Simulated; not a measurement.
# F6CdPdAg, PBEsol +U: a self-consistent calculation at fixed positions

Program: an electronic-structure code (development build), plane waves with its own PAW datasets. The cell is a crystal's, with a point defect. It was generated, and needn't be a real material.

## Input

Lengths are in Å, energies in eV and positions fractional. Keys for the starting density, mixing and convergence are left out.

```yaml
crystal:
  lattice:
    - [5.260406, 0.101605, 0.006055]
    - [-2.542211, 4.583713, -0.032007]
    - [-2.595155, 1.46244, 5.057426]
  atoms:
    - { symbol: F, position: [0.260469, 0.078315, 0.759325] }
    - { symbol: F, position: [0.901979, 0.40526, 0.736716] }
    - { symbol: F, position: [0.590749, 0.746383, 0.75703] }
    - { symbol: F, position: [0.751037, 0.912197, 0.260244] }
    - { symbol: F, position: [0.079025, 0.579606, 0.239732] }
    - { symbol: F, position: [0.411765, 0.256796, 0.251631] }
    - { symbol: Cd, position: [0.520051, 0.500314, 0.507485] }
    - { symbol: Pd, position: [0.028103, 0.009561, 0.999009] }
    - { symbol: Ag, position: [0.395913, 0.632942, 0.994221] }
kpoints:
  mp_grid: { grid: [4, 4, 4], shift: [0.5, 0.0, 0.0] }
magnetization:
  spin_polarized: true
scf:
  occupations: { method: fermi_dirac, width: 0.0178 }
hamiltonian:
  pseudopotentials: { kind: paw }
  xc: pbesol
  hubbard:
    projectors: atomic
    sites: [{ species: Pd, l: d, u_eff: 2.51 }]
    double_counting: amf
basis:
  ecutwfc: 420
```

## Result

- Free energy: -27408.9781 eV per cell, -3045.4420 eV per atom (its zero depends on the PAW datasets)
- Energy extrapolated to zero smearing: -27408.9758 eV per cell
- Valence electrons: 99
- k-points at the start of the run: 32
- Spin: collinear
- Total spin moment of the cell: about 1.0 μB

Electrons near each atom are the smooth valence density's integral over a sphere (radii in Å: F 0.96, Cd 1.40, Pd 1.40, Ag 1.40). The spheres may overlap, only waves up to 11 Å⁻¹ are summed, and the values aren't ionic charges. The spin moments are the program's own, from other spheres that don't overlap.

| Atom | Electrons | Spin moment, μB |
|---|---|---|
| F 1 | 6.66 | 0.03 |
| F 2 | 6.70 | 0.05 |
| F 3 | 6.78 | -0.06 |
| F 4 | 6.66 | 0.03 |
| F 5 | 6.62 | 0.03 |
| F 6 | 6.75 | 0.00 |
| Cd 7 | 18.95 | 0.00 |
| Pd 8 | 16.95 | 1.19 |
| Ag 9 | 18.61 | -0.37 |

Eigenvalues of the Hubbard occupation matrices (spin up; spin down):

- Pd 8 4d: 0.91 0.98 0.99 0.99 0.99; 0.35 0.41 0.99 0.99 0.99

Long-wave Fourier components of the smooth valence density, as its integral over the cell times exp(-iG·r), in electrons:

| h k l | d, Å | Re | Im |
|---|---|---|---|
| 0 0 1 | 5.070 | 14.2 | 1.36 |
| 0 1 0 | 4.446 | -12.5 | 10.4 |
| 1 0 0 | 4.441 | -14.5 | -9.01 |
| 1 -1 -1 | 4.304 | -0.89 | 15.0 |
| 1 0 -1 | 3.974 | 17.2 | -12.5 |
| 0 1 1 | 3.934 | 19.1 | 10.0 |
| 1 -1 0 | 3.886 | 30.1 | 10.6 |
| 0 1 -1 | 2.957 | 16.4 | 9.21 |
| 1 0 1 | 2.938 | 13.8 | -13.6 |
| 1 -1 -2 | 2.892 | 26.0 | 8.19 |
| 1 1 0 | 2.708 | 19.0 | -6.53 |
| 2 -1 -1 | 2.629 | 13.7 | -15.1 |
| 1 -2 -1 | 2.619 | 13.6 | -9.58 |
| 1 0 -2 | 2.550 | -10.9 | -6.46 |

This state isn't known to be the ground state.
